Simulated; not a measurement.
# As, BLYP: a self-consistent calculation at fixed positions

Program: an electronic-structure code (development build), plane waves with its own PAW datasets. The system is an isolated atom, molecule or cluster in a periodic box.

## Input

Lengths are in Å, energies in eV and positions fractional. Keys for the starting density, mixing and convergence are left out.

```yaml
crystal:
  lattice:
    - [11.118045, 0.0, 0.0]
    - [0.0, 11.332303, 0.0]
    - [0.0, 0.0, 10.945196]
  atoms:
    - { symbol: As, position: [0.5, 0.5, 0.5], spin: 3.0 }
kpoints:
  mp_grid: { grid: [1, 1, 1], shift: [0.0, 0.0, 0.0] }
magnetization:
  spin_polarized: true
scf:
  occupations: { method: fermi_dirac, width: 0.0594 }
hamiltonian:
  pseudopotentials: { kind: paw }
  xc: blyp
basis:
  ecutwfc: 420
```

## Result

- Free energy: -4864.0782 eV per cell, -4864.0782 eV per atom (its zero depends on the PAW datasets)
- Energy extrapolated to zero smearing: -4864.0782 eV per cell
- Valence electrons: 15
- k-points at the start of the run: 1
- Spin: collinear
- Total spin moment of the cell: about 3.0 μB

Electrons near each atom are the smooth valence density's integral over a sphere (radii in Å: As 1.40). The spheres may overlap, only waves up to 11 Å⁻¹ are summed, and the values aren't ionic charges. The spin moments are the program's own, from other spheres that don't overlap.

| Atom | Electrons | Spin moment, μB |
|---|---|---|
| As 1 | 13.46 | 3.00 |

Long-wave Fourier components of the smooth valence density, as its integral over the cell times exp(-iG·r), in electrons:

| h k l | d, Å | Re | Im |
|---|---|---|---|
| 0 1 0 | 11.332 | -14.5 | 0.00 |
| 1 0 0 | 11.118 | -14.4 | 0.00 |
| 0 0 1 | 10.945 | -14.4 | 0.00 |
| 1 1 0 | 7.936 | 13.9 | 0.00 |
| 1 -1 0 | 7.936 | 13.9 | 0.00 |
| 0 1 1 | 7.873 | 13.9 | 0.00 |
| 0 1 -1 | 7.873 | 13.9 | 0.00 |
| 1 0 1 | 7.800 | 13.9 | 0.00 |
| 1 0 -1 | 7.800 | 13.9 | 0.00 |
| 1 1 1 | 6.425 | -13.5 | 0.00 |
| 1 1 -1 | 6.425 | -13.5 | 0.00 |
| 1 -1 1 | 6.425 | -13.5 | 0.00 |
| 1 -1 -1 | 6.425 | -13.5 | 0.00 |
| 0 2 0 | 5.666 | 13.1 | 0.00 |

This state isn't known to be the ground state.
